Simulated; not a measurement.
# Mg2O2, a composed functional: a self-consistent calculation at fixed positions

Program: an electronic-structure code (development build), plane waves with its own PAW datasets. The cell is disordered. It was generated, and needn't be a real material.

## Input

Lengths are in Å, energies in eV and positions fractional. Keys for the starting density, mixing and convergence are left out.

```yaml
crystal:
  lattice:
    - [3.966975, -0.064122, 1.152779]
    - [-0.163335, 3.506795, -0.234564]
    - [-0.073123, 0.557238, 2.938501]
  atoms:
    - { symbol: Mg, position: [0.211714, 0.250499, 0.097538] }
    - { symbol: Mg, position: [0.682746, 0.592367, 0.388256] }
    - { symbol: O, position: [0.736856, 0.132222, 0.963586] }
    - { symbol: O, position: [0.131966, 0.73817, 0.579709] }
kpoints:
  mp_grid: { grid: [5, 5, 6], shift: [0.0, 0.5, 0.0] }
magnetization:
  spin_polarized: false
scf:
  occupations: { method: methfessel_paxton, width: 0.0246 }
  lower_state_search: "off"
hamiltonian:
  pseudopotentials: { kind: paw }
  xc: { exchange: rpbe, correlation: lda }
basis:
  ecutwfc: 420
```

## Result

- Free energy: -5034.6926 eV per cell, -1258.6732 eV per atom (its zero depends on the PAW datasets)
- Energy extrapolated to zero smearing: -5034.6926 eV per cell
- Valence electrons: 32
- k-points at the start of the run: 76
- Spin: not polarised

Electrons near each atom are the smooth valence density's integral over a sphere (radii in Å: Mg 1.40, O 0.95). The spheres may overlap, only waves up to 11 Å⁻¹ are summed, and the values aren't ionic charges.

| Atom | Electrons |
|---|---|
| Mg 1 | 9.31 |
| Mg 2 | 9.33 |
| O 3 | 5.75 |
| O 4 | 5.72 |

Long-wave Fourier components of the smooth valence density, as its integral over the cell times exp(-iG·r), in electrons:

| h k l | d, Å | Re | Im |
|---|---|---|---|
| 1 0 0 | 3.977 | 1.77 | 0.91 |
| 0 1 0 | 3.470 | -3.30 | -2.11 |
| 0 0 1 | 2.868 | 0.81 | -5.41 |
| 1 -1 0 | 2.775 | 5.42 | -2.08 |
| 1 0 1 | 2.680 | 1.31 | -0.98 |
| 1 1 0 | 2.480 | -1.93 | -2.16 |
| 0 1 1 | 2.388 | 4.24 | -10.1 |
| 1 1 1 | 2.185 | -10.4 | 9.36 |
| 1 0 -1 | 2.083 | 0.24 | -5.38 |
| 0 1 -1 | 2.067 | 8.34 | -16.0 |
| 1 -1 1 | 2.062 | -0.12 | -1.09 |
| 2 0 0 | 1.989 | -12.2 | -10.5 |
| 1 -1 -1 | 1.932 | 1.33 | 14.6 |
| 2 0 1 | 1.879 | -6.40 | 7.51 |

This state isn't known to be the ground state.
